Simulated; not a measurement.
# KMgBr3, RPBE: a self-consistent calculation at fixed positions

Program: an electronic-structure code (development build), plane waves with its own PAW datasets. The cell is a known structure type with other elements put in, then strained and with its atoms displaced. It was generated, and needn't be a real material.

## Input

Lengths are in Å, energies in eV and positions fractional. Keys for the starting density, mixing and convergence are left out.

```yaml
crystal:
  lattice:
    - [4.851091, 0.022791, -0.001678]
    - [0.022791, 4.786329, 0.018218]
    - [-0.001678, 0.018218, 4.787071]
  atoms:
    - { symbol: K, position: [0.508485, 0.523451, 0.494242] }
    - { symbol: Mg, position: [0.008572, 0.004609, 0.981059] }
    - { symbol: Br, position: [0.492865, 0.988093, 0.99269] }
    - { symbol: Br, position: [0.981993, 0.503602, 0.993021] }
    - { symbol: Br, position: [0.995775, 0.99699, 0.483404] }
kpoints:
  mp_grid: { grid: [4, 4, 4], shift: [0.0, 0.0, 0.0] }
magnetization:
  spin_polarized: false
scf:
  occupations: { method: methfessel_paxton, width: 0.0267 }
  lower_state_search: "off"
hamiltonian:
  pseudopotentials: { kind: paw }
  xc: rpbe
basis:
  ecutwfc: 420
```

## Result

- Free energy: -11842.5558 eV per cell, -2368.5112 eV per atom (its zero depends on the PAW datasets)
- Energy extrapolated to zero smearing: -11842.5558 eV per cell
- Valence electrons: 40
- k-points at the start of the run: 36
- Spin: not polarised

Electrons near each atom are the smooth valence density's integral over a sphere (radii in Å: K 1.40, Mg 1.40, Br 1.40). The spheres may overlap, only waves up to 11 Å⁻¹ are summed, and the values aren't ionic charges.

| Atom | Electrons |
|---|---|
| K 1 | 7.84 |
| Mg 2 | 9.64 |
| Br 3 | 6.32 |
| Br 4 | 6.33 |
| Br 5 | 6.33 |

Long-wave Fourier components of the smooth valence density, as its integral over the cell times exp(-iG·r), in electrons:

| h k l | d, Å | Re | Im |
|---|---|---|---|
| 1 0 0 | 4.851 | 6.54 | 0.39 |
| 0 0 1 | 4.787 | 6.50 | 0.68 |
| 0 1 0 | 4.786 | 6.59 | 1.35 |
| 1 1 0 | 3.423 | 9.33 | -2.36 |
| 1 0 -1 | 3.409 | 9.29 | -1.28 |
| 1 0 1 | 3.406 | 9.41 | 0.14 |
| 0 1 1 | 3.397 | 9.35 | -0.04 |
| 1 -1 0 | 3.391 | 9.42 | -0.02 |
| 0 1 -1 | 3.372 | 9.25 | -1.48 |
| 1 1 1 | 2.791 | -5.30 | -0.13 |
| 1 1 -1 | 2.778 | -5.35 | -0.44 |
| 1 -1 -1 | 2.775 | -5.37 | -1.06 |
| 1 -1 1 | 2.759 | -5.16 | -0.73 |
| 2 0 0 | 2.425 | 15.6 | -0.47 |

This state isn't known to be the ground state.
